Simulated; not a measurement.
# O4Bi2AsEr, r2SCAN: a self-consistent calculation at fixed positions

Program: an electronic-structure code (development build), plane waves with its own PAW datasets. The cell is a known structure type with other elements put in, at an estimated volume. It was generated, and needn't be a real material.

## Input

Lengths are in Å, energies in eV and positions fractional. Keys for the starting density, mixing and convergence are left out.

```yaml
crystal:
  lattice:
    - [3.689171, 0.0, 0.0]
    - [0.0, 3.689171, 0.0]
    - [0.0, 0.0, 9.061688]
  atoms:
    - { symbol: O, position: [0.0, 0.5, 0.1395] }
    - { symbol: O, position: [0.5, 0.0, 0.1395] }
    - { symbol: O, position: [0.0, 0.5, 0.8605] }
    - { symbol: O, position: [0.5, 0.0, 0.8605] }
    - { symbol: Bi, position: [0.5, 0.5, 0.258] }
    - { symbol: Bi, position: [0.5, 0.5, 0.742] }
    - { symbol: As, position: [0.0, 0.0, 0.5] }
    - { symbol: Er, position: [0.0, 0.0, 0.0] }
kpoints:
  mp_grid: { grid: [5, 5, 2], shift: [0.0, 0.0, 0.5] }
magnetization:
  spin_polarized: false
scf:
  occupations: { method: fermi_dirac }
  lower_state_search: standard
hamiltonian:
  pseudopotentials: { kind: paw }
  xc: r2scan
basis:
  ecutwfc: 500
```

## Result

- Free energy: -44059.0502 eV per cell, -5507.3813 eV per atom (its zero depends on the PAW datasets)
- Energy extrapolated to zero smearing: -44058.8630 eV per cell
- Valence electrons: 91
- k-points at the start of the run: 6
- Spin: not polarised

Electrons near each atom are the smooth valence density's integral over a sphere (radii in Å: O 0.95, Bi 1.40, As 1.40, Er 1.40). The spheres may overlap, only waves up to 11 Å⁻¹ are summed, and the values aren't ionic charges.

| Atom | Electrons |
|---|---|
| O 1 | 5.84 |
| O 2 | 5.84 |
| O 3 | 5.84 |
| O 4 | 5.84 |
| Bi 5 | 12.95 |
| Bi 6 | 12.95 |
| As 7 | 13.75 |
| Er 8 | 20.36 |

Long-wave Fourier components of the smooth valence density, as its integral over the cell times exp(-iG·r), in electrons:

| h k l | d, Å | Re | Im |
|---|---|---|---|
| 0 0 1 | 9.062 | 20.0 | 0.00 |
| 0 0 2 | 4.531 | 4.70 | 0.00 |
| 0 1 0 | 3.689 | 8.85 | 0.00 |
| 1 0 0 | 3.689 | 8.85 | 0.00 |
| 0 1 1 | 3.417 | 5.85 | 0.00 |
| 0 1 -1 | 3.417 | 5.85 | 0.00 |
| 1 0 1 | 3.417 | 5.85 | 0.00 |
| 1 0 -1 | 3.417 | 5.85 | 0.00 |
| 0 0 3 | 3.021 | -8.70 | 0.00 |
| 0 1 2 | 2.861 | 38.6 | 0.00 |
| 0 1 -2 | 2.861 | 38.6 | 0.00 |
| 1 0 2 | 2.861 | 38.6 | 0.00 |
| 1 0 -2 | 2.861 | 38.6 | 0.00 |
| 1 1 0 | 2.609 | 19.1 | 0.00 |

This state isn't known to be the ground state.
